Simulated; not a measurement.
# MoF3, PBE +U with spin-orbit coupling: a self-consistent calculation at fixed positions

Program: an electronic-structure code (development build), plane waves with its own PAW datasets. The cell is a known structure type with other elements put in, at an estimated volume. It was generated, and needn't be a real material.

## Input

Lengths are in Å, energies in eV and positions fractional. Keys for the starting density, mixing and convergence are left out.

```yaml
crystal:
  lattice:
    - [3.96752198, 0.0, 0.0]
    - [0.0, 3.96752198, 0.0]
    - [0.0, 0.0, 3.96752198]
  atoms:
    - { symbol: Mo, position: [0.0, 0.0, 0.0] }
    - { symbol: F, position: [0.5, 0.0, 0.0] }
    - { symbol: F, position: [0.0, 0.5, 0.0] }
    - { symbol: F, position: [0.0, 0.0, 0.5] }
kpoints:
  mp_grid: { grid: [5, 5, 5], shift: [0.5, 0.5, 0.5] }
magnetization:
  noncollinear: true
  spin_orbit: true
scf:
  occupations: { method: fermi_dirac }
hamiltonian:
  pseudopotentials: { kind: paw_fr }
  xc: pbe
  hubbard:
    projectors: all-electron-ortho-atomic
    sites: [{ species: Mo, l: d, u_eff: 3.74 }]
basis:
  ecutwfc: 420
```

## Result

- Free energy: -7378.5606 eV per cell, -1844.6401 eV per atom (its zero depends on the PAW datasets)
- Energy extrapolated to zero smearing: -7378.5346 eV per cell
- Valence electrons: 35
- k-points at the start of the run: 63 (the crystal's symmetry wasn't imposed)
- Spin: spinor wavefunctions, with every site's spin moment under 0.01 μB

Electrons near each atom are the smooth valence density's integral over a sphere (radii in Å: Mo 1.40, F 0.96). The spheres may overlap, only waves up to 11 Å⁻¹ are summed, and the values aren't ionic charges.

| Atom | Electrons |
|---|---|
| Mo 1 | 13.11 |
| F 2 | 6.79 |
| F 3 | 6.81 |
| F 4 | 6.79 |

Eigenvalues of the Hubbard occupation matrices (spin and orbital together):

- Mo 1 4d: 0.13 0.13 0.21 0.21 0.21 0.21 0.64 0.64 0.95 0.95

Long-wave Fourier components of the smooth valence density, as the integral over the cell of the density times exp(-iG·r), in electrons:

| h k l | d, Å | Re | Im |
|---|---|---|---|
| 0 0 1 | 3.967 | 15.6 | 0.00 |
| 0 1 0 | 3.967 | 15.6 | 0.00 |
| 1 0 0 | 3.967 | 15.6 | 0.00 |
| 0 1 1 | 2.805 | 1.85 | 0.00 |
| 0 1 -1 | 2.805 | 1.85 | 0.00 |
| 1 0 1 | 2.805 | 1.87 | 0.00 |
| 1 0 -1 | 2.805 | 1.87 | 0.00 |
| 1 1 0 | 2.805 | 1.85 | 0.00 |
| 1 -1 0 | 2.805 | 1.85 | 0.00 |
| 1 1 1 | 2.291 | -8.07 | 0.00 |
| 1 1 -1 | 2.291 | -8.07 | 0.00 |
| 1 -1 1 | 2.291 | -8.07 | 0.00 |
| 1 -1 -1 | 2.291 | -8.07 | 0.00 |
| 0 0 2 | 1.984 | 16.2 | 0.00 |

A later search on this cell and these settings reached a state 443 meV per atom lower, so the state above isn't the ground state.
